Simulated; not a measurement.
# Zr6Ag4, a composed functional: a self-consistent calculation at fixed positions

Program: an electronic-structure code (development build), plane waves with its own PAW datasets. The cell is a known structure type with other elements put in, at an estimated volume, with no exact symmetry. It was generated, and needn't be a real material.

## Input

Lengths are in Å, energies in eV and positions fractional. Keys for the starting density, mixing and convergence are left out.

```yaml
crystal:
  lattice:
    - [7.12460772, -0.05026013, 0.00189226]
    - [-0.05026013, 7.12498518, 0.06319769]
    - [0.00100987, 0.03372381, 3.72807662]
  atoms:
    - { symbol: Zr, position: [0.115664, 0.697554, 0.482174] }
    - { symbol: Zr, position: [0.271407, 0.138728, 0.51343] }
    - { symbol: Zr, position: [0.806971, 0.348501, 0.474345] }
    - { symbol: Zr, position: [0.647529, 0.819773, 0.530669] }
    - { symbol: Ag, position: [0.391219, 0.887347, 0.987085] }
    - { symbol: Ag, position: [0.143495, 0.366932, 0.015192] }
    - { symbol: Ag, position: [0.659669, 0.147917, 0.98038] }
    - { symbol: Ag, position: [0.848362, 0.606832, 0.998099] }
    - { symbol: Zr, position: [0.977602, 0.994731, 0.954252] }
    - { symbol: Zr, position: [0.468177, 0.478307, 0.995163] }
kpoints:
  mp_grid: { grid: [3, 3, 5], shift: [0.0, 0.5, 0.5] }
magnetization:
  spin_polarized: false
scf:
  occupations: { method: cold, width: 0.0112 }
  lower_state_search: "off"
hamiltonian:
  pseudopotentials: { kind: paw }
  xc: { exchange: { b88: 0.81, rpw86: 0.19 }, correlation: lda }
basis:
  ecutwfc: 420
```

## Result

- Free energy: -56147.5086 eV per cell, -5614.7509 eV per atom (its zero depends on the PAW datasets)
- Energy extrapolated to zero smearing: -56147.5087 eV per cell
- Valence electrons: 148
- k-points at the start of the run: 23
- Spin: not polarised

Electrons near each atom are the smooth valence density's integral over a sphere (radii in Å: Zr 1.40, Ag 1.40). The spheres may overlap, only waves up to 11 Å⁻¹ are summed, and the values aren't ionic charges.

| Atom | Electrons |
|---|---|
| Zr 1 | 10.15 |
| Zr 2 | 10.26 |
| Zr 3 | 10.31 |
| Zr 4 | 10.18 |
| Ag 5 | 18.56 |
| Ag 6 | 18.61 |
| Ag 7 | 18.64 |
| Ag 8 | 18.67 |
| Zr 9 | 10.34 |
| Zr 10 | 10.20 |

Long-wave Fourier components of the smooth valence density, as its integral over the cell times exp(-iG·r), in electrons:

| h k l | d, Å | Re | Im |
|---|---|---|---|
| 1 0 0 | 7.124 | 1.95 | 4.49 |
| 0 1 0 | 7.124 | 0.16 | -2.97 |
| 1 -1 0 | 5.073 | -16.9 | -2.66 |
| 1 1 0 | 5.002 | -19.2 | -5.59 |
| 0 0 1 | 3.728 | 42.6 | 4.11 |
| 2 0 0 | 3.562 | -11.0 | -2.03 |
| 0 2 0 | 3.562 | 0.18 | 3.97 |
| 0 1 1 | 3.327 | -3.97 | -0.01 |
| 1 0 1 | 3.304 | -6.15 | -0.09 |
| 1 0 -1 | 3.302 | -2.07 | 4.96 |
| 0 1 -1 | 3.279 | -1.21 | -12.0 |
| 2 -1 0 | 3.204 | 21.1 | -14.1 |
| 1 -2 0 | 3.204 | -21.8 | 4.71 |
| 2 1 0 | 3.168 | -16.4 | 11.9 |

This state isn't known to be the ground state.
